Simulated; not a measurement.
# SnCuK2Se4, r2SCAN: a self-consistent calculation at fixed positions

Program: an electronic-structure code (development build), plane waves with its own PAW datasets. The cell is a known structure type with other elements put in, at an estimated volume. It was generated, and needn't be a real material.

## Input

Lengths are in Å, energies in eV and positions fractional. Keys for the starting density, mixing and convergence are left out.

```yaml
crystal:
  lattice:
    - [-3.917057, 3.917057, 3.374074]
    - [3.917057, -3.917057, 3.374074]
    - [3.917057, 3.917057, -3.374074]
  atoms:
    - { symbol: Sn, position: [0.5, 0.5, 0.0] }
    - { symbol: Cu, position: [0.0, 0.0, 0.0] }
    - { symbol: K, position: [0.5, 0.0, 0.5] }
    - { symbol: K, position: [0.0, 0.5, 0.5] }
    - { symbol: Se, position: [0.5641, 0.5641, 0.6556] }
    - { symbol: Se, position: [0.4359, 0.0915, 0.0] }
    - { symbol: Se, position: [0.9085, 0.9085, 0.3444] }
    - { symbol: Se, position: [0.0915, 0.4359, 0.0] }
kpoints:
  mp_grid: { grid: [4, 4, 3], shift: [0.5, 0.5, 0.0] }
magnetization:
  spin_polarized: false
scf:
  occupations: { method: fermi_dirac, width: 0.0454 }
  lower_state_search: "off"
hamiltonian:
  pseudopotentials: { kind: paw }
  xc: r2scan
basis:
  ecutwfc: 500
```

## Result

- Free energy: -37673.1526 eV per cell, -4709.1441 eV per atom (its zero depends on the PAW datasets)
- Energy extrapolated to zero smearing: -37673.1202 eV per cell
- Valence electrons: 115
- k-points at the start of the run: 16
- Spin: not polarised

Electrons near each atom are the smooth valence density's integral over a sphere (radii in Å: Sn 1.40, Cu 1.40, K 1.40, Se 1.40). The spheres may overlap, only waves up to 11 Å⁻¹ are summed, and the values aren't ionic charges.

| Atom | Electrons |
|---|---|
| Sn 1 | 12.39 |
| Cu 2 | 18.23 |
| K 3 | 7.84 |
| K 4 | 7.84 |
| Se 5 | 15.09 |
| Se 6 | 15.09 |
| Se 7 | 15.09 |
| Se 8 | 15.09 |

Long-wave Fourier components of the smooth valence density, as its integral over the cell times exp(-iG·r), in electrons:

| h k l | d, Å | Re | Im |
|---|---|---|---|
| 0 0 1 | 5.540 | 26.8 | 0.00 |
| 1 -1 0 | 5.540 | 26.8 | 0.00 |
| 1 0 -1 | 5.113 | 3.76 | 0.00 |
| 0 1 0 | 5.113 | 3.76 | 0.00 |
| 0 1 -1 | 5.113 | 3.76 | 0.00 |
| 1 0 0 | 5.113 | 3.76 | 0.00 |
| 1 -1 -1 | 3.917 | 9.87 | 0.00 |
| 1 -1 1 | 3.917 | 9.87 | 0.00 |
| 1 1 -1 | 3.374 | -11.1 | 0.00 |
| 0 1 1 | 3.109 | 7.44 | -32.6 |
| 0 1 -2 | 3.109 | 7.44 | -32.6 |
| 1 0 -2 | 3.109 | 7.44 | -32.6 |
| 1 -2 0 | 3.109 | 7.44 | -32.6 |
| 1 -2 1 | 3.109 | 7.44 | -32.6 |

This state isn't known to be the ground state.
